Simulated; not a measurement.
# Os2As4, a composed functional: a self-consistent calculation at fixed positions

Program: an electronic-structure code (development build), plane waves with its own PAW datasets. The cell matches entry 9009917 of the Crystallography Open Database, at 1.003 times its volume per atom.

## Input

Lengths are in Å, energies in eV and positions fractional. Keys for the starting density, mixing and convergence are left out.

```yaml
crystal:
  lattice:
    - [5.417254, 0.0, 0.0]
    - [0.0, 6.196582, 0.0]
    - [0.0, 0.0, 3.015903]
  atoms:
    - { symbol: Os, position: [0.0, 0.0, 0.0] }
    - { symbol: Os, position: [0.5, 0.5, 0.5] }
    - { symbol: As, position: [0.1701, 0.3671, 0.0] }
    - { symbol: As, position: [0.8299, 0.6329, 0.0] }
    - { symbol: As, position: [0.6701, 0.1329, 0.5] }
    - { symbol: As, position: [0.3299, 0.8671, 0.5] }
kpoints:
  mp_grid: { grid: [4, 3, 6], shift: [0.0, 0.5, 0.0] }
magnetization:
  spin_polarized: false
scf:
  occupations: { method: fermi_dirac }
  lower_state_search: "off"
hamiltonian:
  pseudopotentials: { kind: paw }
  xc: { exchange: r2scan, correlation: pbe }
basis:
  ecutwfc: 500
```

## Result

- Free energy: -42249.1556 eV per cell, -7041.5259 eV per atom (its zero depends on the PAW datasets)
- Energy extrapolated to zero smearing: -42249.1550 eV per cell
- Valence electrons: 92
- k-points at the start of the run: 24
- Spin: not polarised

Electrons near each atom are the smooth valence density's integral over a sphere (radii in Å: Os 1.40, As 1.40). The spheres may overlap, only waves up to 11 Å⁻¹ are summed, and the values aren't ionic charges.

| Atom | Electrons |
|---|---|
| Os 1 | 15.15 |
| Os 2 | 15.15 |
| As 3 | 14.41 |
| As 4 | 14.41 |
| As 5 | 14.41 |
| As 6 | 14.41 |

Long-wave Fourier components of the smooth valence density, as its integral over the cell times exp(-iG·r), in electrons:

| h k l | d, Å | Re | Im |
|---|---|---|---|
| 1 1 0 | 4.078 | 8.05 | 0.00 |
| 1 -1 0 | 4.078 | 8.05 | 0.00 |
| 0 2 0 | 3.098 | 14.6 | 0.00 |
| 0 1 1 | 2.712 | -8.76 | 0.00 |
| 0 1 -1 | 2.712 | -8.76 | 0.00 |
| 2 0 0 | 2.709 | -3.92 | 0.00 |
| 1 2 0 | 2.689 | 32.3 | 0.00 |
| 1 -2 0 | 2.689 | -32.3 | 0.00 |
| 1 0 1 | 2.635 | 33.6 | 0.00 |
| 1 0 -1 | 2.635 | 33.6 | 0.00 |
| 2 1 0 | 2.482 | -21.9 | 0.00 |
| 2 -1 0 | 2.482 | 21.9 | 0.00 |
| 1 1 1 | 2.425 | -22.3 | 0.00 |
| 1 1 -1 | 2.425 | -22.3 | 0.00 |

This state isn't known to be the ground state.
